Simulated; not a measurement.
# Ge2Mo2O8, PBEsol: a self-consistent calculation at fixed positions

Program: an electronic-structure code (development build), plane waves with its own PAW datasets. The cell is a slab in vacuum. It was generated, and needn't be a real material.

## Input

Lengths are in Å, energies in eV and positions fractional. Keys for the starting density, mixing and convergence are left out.

```yaml
crystal:
  lattice:
    - [5.175343, 0.0, 0.0]
    - [0.044855, -5.209967, 0.0]
    - [0.0, 0.0, 19.87801513]
  atoms:
    - { symbol: Ge, position: [0.680228, 0.081945, 0.6238059] }
    - { symbol: Ge, position: [0.666001, 0.582472, 0.47669141] }
    - { symbol: Mo, position: [0.174584, 0.577736, 0.62274253] }
    - { symbol: Mo, position: [0.166273, 0.080052, 0.47748416] }
    - { symbol: O, position: [0.802864, 0.317846, 0.37619411] }
    - { symbol: O, position: [0.942744, 0.221908, 0.52474049] }
    - { symbol: O, position: [0.526366, 0.848406, 0.37688418] }
    - { symbol: O, position: [0.396815, 0.946714, 0.52413557] }
    - { symbol: O, position: [0.022701, 0.855675, 0.43164301] }
    - { symbol: O, position: [0.411419, 0.444947, 0.57708364] }
    - { symbol: O, position: [0.307984, 0.314753, 0.43286875] }
    - { symbol: O, position: [0.937217, 0.713982, 0.57723328] }
kpoints:
  mp_grid: { grid: [4, 4, 1], shift: [0.0, 0.5, 0.0] }
magnetization:
  spin_polarized: false
scf:
  occupations: { method: fermi_dirac }
hamiltonian:
  pseudopotentials: { kind: paw }
  xc: pbesol
basis:
  ecutwfc: 420
```

## Result

- Free energy: -22768.8271 eV per cell, -1897.4023 eV per atom (its zero depends on the PAW datasets)
- Energy extrapolated to zero smearing: -22768.5771 eV per cell
- Valence electrons: 104
- k-points at the start of the run: 8
- Spin: not polarised

Electrons near each atom are the smooth valence density's integral over a sphere (radii in Å: Ge 1.40, Mo 1.40, O 0.95). The spheres may overlap, only waves up to 11 Å⁻¹ are summed, and the values aren't ionic charges.

| Atom | Electrons |
|---|---|
| Ge 1 | 12.21 |
| Ge 2 | 12.19 |
| Mo 3 | 13.89 |
| Mo 4 | 15.91 |
| O 5 | 5.11 |
| O 6 | 5.84 |
| O 7 | 5.11 |
| O 8 | 5.84 |
| O 9 | 5.76 |
| O 10 | 5.76 |
| O 11 | 5.73 |
| O 12 | 5.75 |

Long-wave Fourier components of the smooth valence density, as its integral over the cell times exp(-iG·r), in electrons:

| h k l | d, Å | Re | Im |
|---|---|---|---|
| 0 0 1 | 19.878 | -88.7 | 9.15 |
| 0 0 2 | 9.939 | 51.5 | -11.4 |
| 0 0 3 | 6.626 | -12.4 | 5.06 |
| 0 1 0 | 5.210 | 1.90 | -1.51 |
| 1 0 0 | 5.175 | 0.58 | -0.35 |
| 0 1 1 | 5.040 | -2.93 | -1.00 |
| 0 1 -1 | 5.040 | -0.91 | 3.81 |
| 1 0 1 | 5.008 | 0.54 | 3.09 |
| 1 0 -1 | 5.008 | -2.94 | 0.32 |
| 0 0 4 | 4.970 | -10.9 | 5.89 |
| 0 1 2 | 4.614 | 3.68 | 2.68 |
| 0 1 -2 | 4.614 | 0.40 | -5.10 |
| 1 0 2 | 4.590 | 0.78 | -6.26 |
| 1 0 -2 | 4.590 | 4.30 | -3.14 |

This state isn't known to be the ground state.
